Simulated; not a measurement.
# SrVO3, a composed functional: a self-consistent calculation at fixed positions

Program: an electronic-structure code (development build), plane waves with its own PAW datasets. The cell is strained, with displaced atoms. It was generated, and needn't be a real material.

## Input

Lengths are in Å, energies in eV and positions fractional. Keys for the starting density, mixing and convergence are left out.

```yaml
crystal:
  lattice:
    - [3.99715, -0.037072, -0.049949]
    - [-0.037072, 3.882989, 0.02054]
    - [-0.049949, 0.02054, 3.851401]
  atoms:
    - { symbol: Sr, position: [0.42098, 0.507293, 0.428817] }
    - { symbol: V, position: [0.002796, 0.001661, 0.983223] }
    - { symbol: O, position: [0.508756, 0.981399, 0.960656] }
    - { symbol: O, position: [0.022735, 0.517561, 0.967502] }
    - { symbol: O, position: [0.935505, 0.989094, 0.520875] }
kpoints:
  mp_grid: { grid: [5, 5, 5], shift: [0.5, 0.5, 0.0] }
magnetization:
  spin_polarized: false
scf:
  occupations: { method: fermi_dirac }
  lower_state_search: "off"
hamiltonian:
  pseudopotentials: { kind: paw }
  xc: { exchange: r2scan, correlation: pbe }
basis:
  ecutwfc: 500
```

## Result

- Free energy: -8183.5889 eV per cell, -1636.7178 eV per atom (its zero depends on the PAW datasets)
- Energy extrapolated to zero smearing: -8183.5538 eV per cell
- Valence electrons: 41
- k-points at the start of the run: 63
- Spin: not polarised

Electrons near each atom are the smooth valence density's integral over a sphere (radii in Å: Sr 1.40, V 1.40, O 0.95). The spheres may overlap, only waves up to 11 Å⁻¹ are summed, and the values aren't ionic charges.

| Atom | Electrons |
|---|---|
| Sr 1 | 8.10 |
| V 2 | 13.24 |
| O 3 | 5.73 |
| O 4 | 5.79 |
| O 5 | 5.77 |

Long-wave Fourier components of the smooth valence density, as its integral over the cell times exp(-iG·r), in electrons:

| h k l | d, Å | Re | Im |
|---|---|---|---|
| 1 0 0 | 3.996 | 8.95 | -1.53 |
| 0 1 0 | 3.882 | 8.62 | 1.70 |
| 0 0 1 | 3.850 | 8.97 | 1.39 |
| 1 -1 0 | 2.811 | 6.89 | 4.48 |
| 1 0 -1 | 2.808 | 8.18 | -3.16 |
| 1 1 0 | 2.759 | 6.79 | 4.37 |
| 0 1 1 | 2.748 | 6.90 | 3.75 |
| 1 0 1 | 2.738 | 5.97 | 2.32 |
| 0 1 -1 | 2.720 | 7.13 | -2.90 |
| 1 -1 -1 | 2.298 | -6.70 | -0.37 |
| 1 1 -1 | 2.253 | -6.25 | -0.68 |
| 1 -1 1 | 2.243 | -5.73 | -3.43 |
| 1 1 1 | 2.232 | -5.64 | -3.84 |
| 2 0 0 | 1.998 | 14.9 | 2.70 |

This state isn't known to be the ground state.
